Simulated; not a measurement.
# Bi2Tl2, r2SCANh: a self-consistent calculation at fixed positions

Program: an electronic-structure code (development build), plane waves with its own PAW datasets. The cell is a known structure type with other elements put in, then strained and with its atoms displaced. It was generated, and needn't be a real material.

## Input

Lengths are in Å, energies in eV and positions fractional. Keys for the starting density, mixing and convergence are left out.

```yaml
crystal:
  lattice:
    - [2.49405, 4.362966, -0.027199]
    - [-2.570665, 4.4072, -0.018477]
    - [-0.01406, -0.042514, 8.009682]
  atoms:
    - { symbol: Bi, position: [0.291028, 0.366559, 0.386538] }
    - { symbol: Bi, position: [0.68291, 0.716631, 0.876176] }
    - { symbol: Tl, position: [0.299176, 0.355344, 0.004683] }
    - { symbol: Tl, position: [0.599155, 0.718228, 0.514047] }
kpoints:
  mp_grid: { grid: [3, 3, 1], shift: [0, 0, 0] }
magnetization:
  spin_polarized: false
scf:
  occupations: { method: fermi_dirac }
hamiltonian:
  pseudopotentials: { kind: paw }
  xc: r2scanh
basis:
  ecutwfc: 500
```

## Result

The hybrid ran on the mesh above. Its free energy and density were then corrected to a 4×4×3 mesh, by adding the change that an r2SCAN run showed between the two meshes.

- Free energy: -47734.1222 eV per cell, -11933.5305 eV per atom (its zero depends on the PAW datasets)
- Valence electrons: 56
- k-points at the start of the run: 5
- Spin: not polarised

Electrons near each atom are the smooth valence density's integral over a sphere (radii in Å: Bi 1.40, Tl 1.40). The spheres may overlap, only waves up to 11 Å⁻¹ are summed, and the values aren't ionic charges.

| Atom | Electrons |
|---|---|
| Bi 1 | 12.80 |
| Bi 2 | 12.84 |
| Tl 3 | 11.25 |
| Tl 4 | 11.26 |

Long-wave Fourier components of the smooth valence density, as its integral over the cell times exp(-iG·r), in electrons:

| h k l | d, Å | Re | Im |
|---|---|---|---|
| 0 0 1 | 8.009 | -0.56 | 1.33 |
| 0 1 0 | 4.419 | -17.2 | 4.36 |
| 1 1 0 | 4.384 | -23.8 | 1.87 |
| 1 0 0 | 4.353 | -17.6 | -3.99 |
| 0 0 2 | 4.005 | 19.2 | 18.2 |
| 0 1 -1 | 3.873 | 12.5 | -5.67 |
| 0 1 1 | 3.866 | -12.7 | 0.14 |
| 1 1 -1 | 3.863 | -13.3 | 6.76 |
| 1 0 -1 | 3.838 | 16.6 | 2.17 |
| 1 1 1 | 3.829 | 7.47 | 2.30 |
| 1 0 1 | 3.811 | -9.85 | -1.29 |
| 1 1 -2 | 2.973 | -4.72 | 10.1 |
| 0 1 -2 | 2.971 | -5.28 | 6.77 |
| 0 1 2 | 2.964 | -7.32 | -5.80 |

This state isn't known to be the ground state.
